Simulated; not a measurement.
# Y4Co4Si2C2, PBE: a self-consistent calculation at fixed positions

Program: an electronic-structure code (development build), plane waves with its own PAW datasets. The cell is disordered. It was generated, and needn't be a real material.

## Input

Lengths are in Å, energies in eV and positions fractional. Keys for the starting density, mixing and convergence are left out.

```yaml
crystal:
  lattice:
    - [5.976615, 0.931803, 0.73918]
    - [0.741171, 5.29208, -0.608623]
    - [0.843588, 0.08212, 7.475077]
  atoms:
    - { symbol: "Y", position: [0.431713, 0.367389, 0.176559] }
    - { symbol: "Y", position: [0.9976, 0.571396, 0.549165] }
    - { symbol: "Y", position: [0.362269, 0.471394, 0.789997] }
    - { symbol: "Y", position: [0.325272, 0.945408, 0.43774] }
    - { symbol: Co, position: [0.68139, 0.35675, 0.437968] }
    - { symbol: Co, position: [0.907389, 0.026696, 0.16092] }
    - { symbol: Co, position: [0.836665, 0.12284, 0.672925] }
    - { symbol: Co, position: [0.936035, 0.335705, 0.935688] }
    - { symbol: Si, position: [0.547201, 0.893501, 0.76885] }
    - { symbol: Si, position: [0.329781, 0.870072, 0.065143] }
    - { symbol: C, position: [0.746566, 0.943451, 0.430536] }
    - { symbol: C, position: [0.17804, 0.958911, 0.78759] }
kpoints:
  mp_grid: { grid: [3, 4, 3], shift: [0.0, 0.5, 0.5] }
magnetization:
  spin_polarized: false
scf:
  occupations: { method: fermi_dirac }
  lower_state_search: "off"
hamiltonian:
  pseudopotentials: { kind: paw }
  xc: pbe
basis:
  ecutwfc: 420
```

## Result

- Free energy: -37665.8211 eV per cell, -3138.8184 eV per atom (its zero depends on the PAW datasets)
- Energy extrapolated to zero smearing: -37665.5403 eV per cell
- Valence electrons: 128
- k-points at the start of the run: 18
- Spin: not polarised

Electrons near each atom are the smooth valence density's integral over a sphere (radii in Å: Y 1.40, Co 1.39, Si 1.40, C 1.06). The spheres may overlap, only waves up to 11 Å⁻¹ are summed, and the values aren't ionic charges.

| Atom | Electrons |
|---|---|
| Y 1 | 8.98 |
| Y 2 | 9.01 |
| Y 3 | 9.05 |
| Y 4 | 8.97 |
| Co 5 | 16.60 |
| Co 6 | 16.42 |
| Co 7 | 16.70 |
| Co 8 | 16.36 |
| Si 9 | 3.48 |
| Si 10 | 3.49 |
| C 11 | 3.46 |
| C 12 | 3.47 |

Long-wave Fourier components of the smooth valence density, as its integral over the cell times exp(-iG·r), in electrons:

| h k l | d, Å | Re | Im |
|---|---|---|---|
| 0 0 1 | 7.224 | -9.28 | 4.71 |
| 1 0 0 | 5.652 | 17.4 | 23.1 |
| 1 0 1 | 5.170 | 13.1 | -2.17 |
| 0 1 0 | 5.109 | 5.62 | -33.7 |
| 1 1 0 | 4.529 | 37.9 | -1.60 |
| 0 1 -1 | 4.526 | -2.98 | 2.24 |
| 1 1 1 | 3.968 | 2.09 | -9.83 |
| 1 0 -1 | 3.967 | 10.8 | -18.4 |
| 0 1 1 | 3.889 | 2.97 | -10.9 |
| 1 1 -1 | 3.718 | -9.61 | -0.84 |
| 0 0 2 | 3.612 | 4.53 | -2.79 |
| 1 0 2 | 3.496 | 11.1 | -6.37 |
| 1 -1 1 | 3.372 | -3.02 | 6.91 |
| 1 -1 0 | 3.325 | -10.3 | 13.4 |

This state isn't known to be the ground state.
